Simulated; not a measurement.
# CoMn, PBEsol with spin-orbit coupling: a self-consistent calculation at fixed positions

Program: an electronic-structure code (development build), plane waves with its own PAW datasets. The cell is a known structure type with other elements put in, at an estimated volume. It was generated, and needn't be a real material.

## Input

Lengths are in Å, energies in eV and positions fractional. Keys for the starting density, mixing and convergence are left out.

```yaml
crystal:
  lattice:
    - [2.94772967, 0.0, 0.0]
    - [0.0, 2.94772967, 0.0]
    - [0.0, 0.0, 2.94772967]
  atoms:
    - { symbol: Co, position: [0.0, 0.0, 0.0], spin: 2.85, spin_axis: [0.0, 0.0, 1.0] }
    - { symbol: Mn, position: [0.5, 0.5, 0.5], spin: 4.28, spin_axis: [0.86603, 0.0, -0.5] }
kpoints:
  mp_grid: { grid: [6, 6, 6], shift: [0.5, 0.5, 0.5] }
magnetization:
  noncollinear: true
  spin_orbit: true
scf:
  occupations: { method: fermi_dirac }
hamiltonian:
  pseudopotentials: { kind: paw_fr }
  xc: pbesol
basis:
  ecutwfc: 420
```

## Result

The moments were held by a constraint that the input above leaves out: spin_locking {"lock_directions": true}.

- Free energy: -8961.5466 eV per cell, -4480.7733 eV per atom (its zero depends on the PAW datasets)
- Energy extrapolated to zero smearing: -8961.4934 eV per cell
- Valence electrons: 32
- k-points at the start of the run: 54
- Spin: spinor wavefunctions
- Total spin moment of the cell: about (3.1, 0.0, -1.8) μB

Electrons near each atom are the smooth valence density's integral over a sphere (radii in Å: Co 1.39, Mn 1.40). The spheres may overlap, only waves up to 11 Å⁻¹ are summed, and the values aren't ionic charges. The spin moments are the program's own, under a smooth weight round each atom that overlaps its neighbours', so an atom can show some of a neighbour's spin and they needn't add up to the total.

| Atom | Electrons | Spin moment (x, y, z), μB |
|---|---|---|
| Co 1 | 16.79 | 0.08, 0.00, -0.05 |
| Mn 2 | 14.63 | 2.78, 0.00, -1.60 |

Long-wave Fourier components of the smooth valence density, as its integral over the cell times exp(-iG·r), in electrons:

| h k l | d, Å | Re | Im |
|---|---|---|---|
| 0 0 1 | 2.948 | 2.24 | 0.00 |
| 0 1 0 | 2.948 | 2.24 | 0.00 |
| 1 0 0 | 2.948 | 2.24 | 0.00 |
| 0 1 1 | 2.084 | 17.6 | 0.00 |
| 0 1 -1 | 2.084 | 17.6 | 0.00 |
| 1 0 1 | 2.084 | 17.6 | 0.00 |
| 1 0 -1 | 2.084 | 17.6 | 0.00 |
| 1 1 0 | 2.084 | 17.6 | 0.00 |
| 1 -1 0 | 2.084 | 17.6 | 0.00 |
| 1 1 1 | 1.702 | 1.92 | 0.00 |
| 1 1 -1 | 1.702 | 1.92 | 0.00 |
| 1 -1 1 | 1.702 | 1.92 | 0.00 |
| 1 -1 -1 | 1.702 | 1.92 | 0.00 |
| 0 0 2 | 1.474 | 12.0 | 0.00 |
